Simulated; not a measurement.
# O, PBE: a self-consistent calculation at fixed positions

Program: an electronic-structure code (development build), plane waves with its own PAW datasets. The system is an isolated atom, molecule or cluster in a periodic box.

## Input

Lengths are in Å, energies in eV and positions fractional. Keys for the starting density, mixing and convergence are left out.

```yaml
crystal:
  lattice:
    - [8.326519, 0.0, 0.0]
    - [0.0, 7.788584, 0.0]
    - [0.0, 0.0, 6.240784]
  atoms:
    - { symbol: O, position: [0.762739, 0.070609, 0.090882] }
kpoints:
  mp_grid: { grid: [1, 1, 1], shift: [0.0, 0.0, 0.0] }
magnetization:
  spin_polarized: false
scf:
  occupations: { method: fermi_dirac }
  lower_state_search: "off"
hamiltonian:
  pseudopotentials: { kind: paw }
  xc: pbe
basis:
  ecutwfc: 420
```

## Result

- Free energy: -560.3360 eV per cell, -560.3360 eV per atom (its zero depends on the PAW datasets)
- Energy extrapolated to zero smearing: -560.1451 eV per cell
- Valence electrons: 6
- k-points at the start of the run: 1
- Spin: not polarised

Electrons near each atom are the smooth valence density's integral over a sphere (radii in Å: O 0.95). The spheres may overlap, only waves up to 11 Å⁻¹ are summed, and the values aren't ionic charges.

| Atom | Electrons |
|---|---|
| O 1 | 5.00 |

Long-wave Fourier components of the smooth valence density, as its integral over the cell times exp(-iG·r), in electrons:

| h k l | d, Å | Re | Im |
|---|---|---|---|
| 1 0 0 | 8.326 | 0.46 | 5.68 |
| 0 1 0 | 7.789 | 5.11 | -2.43 |
| 0 0 1 | 6.241 | 4.61 | -2.96 |
| 1 1 0 | 5.688 | 2.69 | 4.66 |
| 1 -1 0 | 5.688 | -1.91 | 5.04 |
| 1 0 1 | 4.994 | 3.17 | 4.15 |
| 1 0 -1 | 4.994 | -2.46 | 4.60 |
| 0 1 1 | 4.870 | 2.74 | -4.41 |
| 0 1 -1 | 4.870 | 5.15 | 0.66 |
| 1 1 1 | 4.204 | 4.40 | 2.27 |
| 1 1 -1 | 4.204 | -0.23 | 4.94 |
| 1 -1 1 | 4.204 | 1.02 | 4.84 |
| 1 -1 -1 | 4.204 | -3.98 | 2.94 |
| 2 0 0 | 4.163 | -4.87 | 0.79 |

This state isn't known to be the ground state.
